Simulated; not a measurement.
# H4Cl8Si4, r2SCAN: a self-consistent calculation at fixed positions

Program: an electronic-structure code (development build), plane waves with its own PAW datasets. The cell is a known structure type with other elements put in, then strained and with its atoms displaced. It was generated, and needn't be a real material.

## Input

Lengths are in Å, energies in eV and positions fractional. Keys for the starting density, mixing and convergence are left out.

```yaml
crystal:
  lattice:
    - [6.063387, -0.117662, -0.006442]
    - [3.14487, -6.019446, -0.136055]
    - [0.604019, -0.231492, -9.786387]
  atoms:
    - { symbol: H, position: [0.320864, 0.74207, 0.41915] }
    - { symbol: H, position: [0.92619, 0.747551, 0.07997] }
    - { symbol: H, position: [0.671437, 0.265785, 0.577734] }
    - { symbol: H, position: [0.073499, 0.260452, 0.916136] }
    - { symbol: Cl, position: [0.970111, 0.771205, 0.421423] }
    - { symbol: Cl, position: [0.253302, 0.778941, 0.079689] }
    - { symbol: Cl, position: [0.038096, 0.219377, 0.587084] }
    - { symbol: Cl, position: [0.74334, 0.211368, 0.922279] }
    - { symbol: Cl, position: [0.429146, 0.639704, 0.643983] }
    - { symbol: Cl, position: [0.925115, 0.645451, 0.852574] }
    - { symbol: Cl, position: [0.537824, 0.372682, 0.362351] }
    - { symbol: Cl, position: [0.072624, 0.364181, 0.143951] }
    - { symbol: Si, position: [0.415887, 0.882474, 0.36304] }
    - { symbol: Si, position: [0.691893, 0.883071, 0.133396] }
    - { symbol: Si, position: [0.584473, 0.121297, 0.633435] }
    - { symbol: Si, position: [0.298963, 0.125606, 0.866155] }
kpoints:
  mp_grid: { grid: [4, 3, 2], shift: [0.0, 0.5, 0.5] }
magnetization:
  spin_polarized: false
scf:
  occupations: { method: fermi_dirac, width: 0.0321 }
  lower_state_search: "off"
hamiltonian:
  pseudopotentials: { kind: paw }
  xc: r2scan
basis:
  ecutwfc: 500
```

## Result

- Free energy: -11280.4854 eV per cell, -705.0303 eV per atom (its zero depends on the PAW datasets)
- Energy extrapolated to zero smearing: -11280.4751 eV per cell
- Valence electrons: 76
- k-points at the start of the run: 12
- Spin: not polarised

Electrons near each atom are the smooth valence density's integral over a sphere (radii in Å: H 0.66, Cl 1.28, Si 1.40). The spheres may overlap, only waves up to 11 Å⁻¹ are summed, and the values aren't ionic charges.

| Atom | Electrons |
|---|---|
| H 1 | 0.71 |
| H 2 | 0.74 |
| H 3 | 0.71 |
| H 4 | 0.79 |
| Cl 5 | 6.04 |
| Cl 6 | 6.04 |
| Cl 7 | 6.04 |
| Cl 8 | 6.04 |
| Cl 9 | 6.05 |
| Cl 10 | 6.04 |
| Cl 11 | 6.06 |
| Cl 12 | 6.05 |
| Si 13 | 2.81 |
| Si 14 | 2.87 |
| Si 15 | 2.81 |
| Si 16 | 2.91 |

Long-wave Fourier components of the smooth valence density, as its integral over the cell times exp(-iG·r), in electrons:

| h k l | d, Å | Re | Im |
|---|---|---|---|
| 0 0 1 | 9.778 | -0.07 | 0.46 |
| 0 1 0 | 5.953 | -3.86 | 0.53 |
| 1 1 0 | 5.472 | 5.17 | 1.37 |
| 1 0 0 | 5.317 | 5.39 | -1.36 |
| 0 1 1 | 5.189 | 4.47 | 0.35 |
| 0 1 -1 | 4.987 | -2.38 | -0.66 |
| 1 1 1 | 4.938 | -2.75 | 0.15 |
| 0 0 2 | 4.889 | 7.09 | -0.33 |
| 1 0 1 | 4.739 | 2.25 | 1.26 |
| 1 1 -1 | 4.627 | -9.27 | -0.44 |
| 1 0 -1 | 4.606 | 10.0 | 0.35 |
| 0 1 2 | 3.864 | 3.38 | -0.32 |
| 1 1 2 | 3.792 | -5.69 | 0.40 |
| 0 1 -2 | 3.698 | 3.99 | -0.02 |

This state isn't known to be the ground state.
